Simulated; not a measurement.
# Ce2Ni2Sn4, PBE: a self-consistent calculation at fixed positions

Program: an electronic-structure code (development build), plane waves with its own PAW datasets. The cell is a known structure type with other elements put in, at an estimated volume. It was generated, and needn't be a real material.

## Input

Lengths are in Å, energies in eV and positions fractional. Keys for the starting density, mixing and convergence are left out.

```yaml
crystal:
  lattice:
    - [4.451957, 0.0, 0.0]
    - [2.225978, -5.685302, 0.0]
    - [0.0, 0.0, -7.635186]
  atoms:
    - { symbol: Ce, position: [0.4421, 0.1158, 0.25] }
    - { symbol: Ce, position: [0.5579, 0.8842, 0.75] }
    - { symbol: Ni, position: [0.2814, 0.4372, 0.75] }
    - { symbol: Ni, position: [0.7186, 0.5628, 0.25] }
    - { symbol: Sn, position: [0.1608, 0.6784, 0.4432] }
    - { symbol: Sn, position: [0.8392, 0.3216, 0.9432] }
    - { symbol: Sn, position: [0.8392, 0.3216, 0.5568] }
    - { symbol: Sn, position: [0.1608, 0.6784, 0.0568] }
kpoints:
  mp_grid: { grid: [4, 3, 3], shift: [0.5, 0.0, 0.0] }
magnetization:
  spin_polarized: false
scf:
  occupations: { method: fermi_dirac }
  lower_state_search: "off"
hamiltonian:
  pseudopotentials: { kind: paw }
  xc: pbe
basis:
  ecutwfc: 420
```

## Result

- Free energy: -48930.7801 eV per cell, -6116.3475 eV per atom (its zero depends on the PAW datasets)
- Energy extrapolated to zero smearing: -48930.4520 eV per cell
- Valence electrons: 116
- k-points at the start of the run: 12
- Spin: not polarised

Electrons near each atom are the smooth valence density's integral over a sphere (radii in Å: Ce 1.40, Ni 1.38, Sn 1.40). The spheres may overlap, only waves up to 11 Å⁻¹ are summed, and the values aren't ionic charges.

| Atom | Electrons |
|---|---|
| Ce 1 | 9.28 |
| Ce 2 | 9.28 |
| Ni 3 | 17.57 |
| Ni 4 | 17.57 |
| Sn 5 | 12.31 |
| Sn 6 | 12.31 |
| Sn 7 | 12.31 |
| Sn 8 | 12.31 |

Long-wave Fourier components of the smooth valence density, as its integral over the cell times exp(-iG·r), in electrons:

| h k l | d, Å | Re | Im |
|---|---|---|---|
| 0 1 0 | 5.685 | -37.7 | 0.00 |
| 0 1 1 | 4.560 | 15.6 | 0.00 |
| 0 1 -1 | 4.560 | -15.6 | 0.00 |
| 1 0 0 | 4.146 | 2.78 | 0.00 |
| 1 1 0 | 4.146 | 2.78 | 0.00 |
| 0 0 2 | 3.818 | -13.3 | 0.00 |
| 1 0 1 | 3.643 | 13.6 | 0.00 |
| 1 0 -1 | 3.643 | -13.6 | 0.00 |
| 1 1 1 | 3.643 | -13.6 | 0.00 |
| 1 1 -1 | 3.643 | 13.6 | 0.00 |
| 0 1 2 | 3.169 | 7.32 | 0.00 |
| 0 1 -2 | 3.169 | 7.32 | 0.00 |
| 1 -1 0 | 2.886 | -20.3 | 0.00 |
| 1 2 0 | 2.886 | -20.3 | 0.00 |

This state isn't known to be the ground state.
